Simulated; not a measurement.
# Cd4As4Se4, PBE: a self-consistent calculation at fixed positions

Program: an electronic-structure code (development build), plane waves with its own PAW datasets. The cell is a known structure type with other elements put in, then strained and with its atoms displaced. It was generated, and needn't be a real material.

## Input

Lengths are in Å, energies in eV and positions fractional. Keys for the starting density, mixing and convergence are left out.

```yaml
crystal:
  lattice:
    - [6.185307, 0.059342, 0.31631]
    - [0.059342, 6.351857, 0.137335]
    - [0.31631, 0.137335, 6.221441]
  atoms:
    - { symbol: Cd, position: [0.98203, 0.972279, 0.977139] }
    - { symbol: Cd, position: [0.515898, 0.007098, 0.490077] }
    - { symbol: Cd, position: [0.485217, 0.500819, 0.984713] }
    - { symbol: Cd, position: [0.996034, 0.480775, 0.503448] }
    - { symbol: As, position: [0.659441, 0.653439, 0.627612] }
    - { symbol: As, position: [0.868219, 0.37606, 0.110305] }
    - { symbol: As, position: [0.117713, 0.883917, 0.376163] }
    - { symbol: As, position: [0.378686, 0.130382, 0.886952] }
    - { symbol: Se, position: [0.375131, 0.366113, 0.347796] }
    - { symbol: Se, position: [0.129522, 0.613982, 0.867613] }
    - { symbol: Se, position: [0.877485, 0.126239, 0.610728] }
    - { symbol: Se, position: [0.648321, 0.862925, 0.108803] }
kpoints:
  mp_grid: { grid: [3, 3, 3], shift: [0.5, 0.5, 0.0] }
magnetization:
  spin_polarized: false
scf:
  occupations: { method: fermi_dirac }
  lower_state_search: "off"
hamiltonian:
  pseudopotentials: { kind: paw }
  xc: pbe
basis:
  ecutwfc: 420
```

## Result

- Free energy: -74314.0699 eV per cell, -6192.8392 eV per atom (its zero depends on the PAW datasets)
- Energy extrapolated to zero smearing: -74313.9457 eV per cell
- Valence electrons: 204
- k-points at the start of the run: 14
- Spin: not polarised

Electrons near each atom are the smooth valence density's integral over a sphere (radii in Å: Cd 1.40, As 1.40, Se 1.40). The spheres may overlap, only waves up to 11 Å⁻¹ are summed, and the values aren't ionic charges.

| Atom | Electrons |
|---|---|
| Cd 1 | 19.19 |
| Cd 2 | 19.01 |
| Cd 3 | 19.15 |
| Cd 4 | 19.12 |
| As 5 | 14.04 |
| As 6 | 13.89 |
| As 7 | 13.88 |
| As 8 | 13.90 |
| Se 9 | 15.11 |
| Se 10 | 15.13 |
| Se 11 | 15.17 |
| Se 12 | 15.18 |

Long-wave Fourier components of the smooth valence density, as its integral over the cell times exp(-iG·r), in electrons:

| h k l | d, Å | Re | Im |
|---|---|---|---|
| 0 1 0 | 6.347 | 0.81 | 0.36 |
| 0 0 1 | 6.193 | 2.86 | 2.96 |
| 1 0 0 | 6.161 | 3.50 | 6.40 |
| 1 0 1 | 4.607 | -6.02 | 2.95 |
| 0 1 1 | 4.529 | -8.19 | 5.17 |
| 1 1 0 | 4.455 | -5.90 | 10.0 |
| 1 -1 0 | 4.386 | 4.45 | 4.15 |
| 0 1 -1 | 4.342 | -0.75 | 6.49 |
| 1 0 -1 | 4.162 | -2.49 | -7.54 |
| 1 1 1 | 3.807 | 28.6 | 8.15 |
| 1 -1 1 | 3.654 | 27.3 | -3.18 |
| 1 -1 -1 | 3.509 | 31.2 | 0.48 |
| 1 1 -1 | 3.452 | 25.6 | 5.38 |
| 0 2 0 | 3.173 | 49.8 | 7.22 |

This state isn't known to be the ground state.
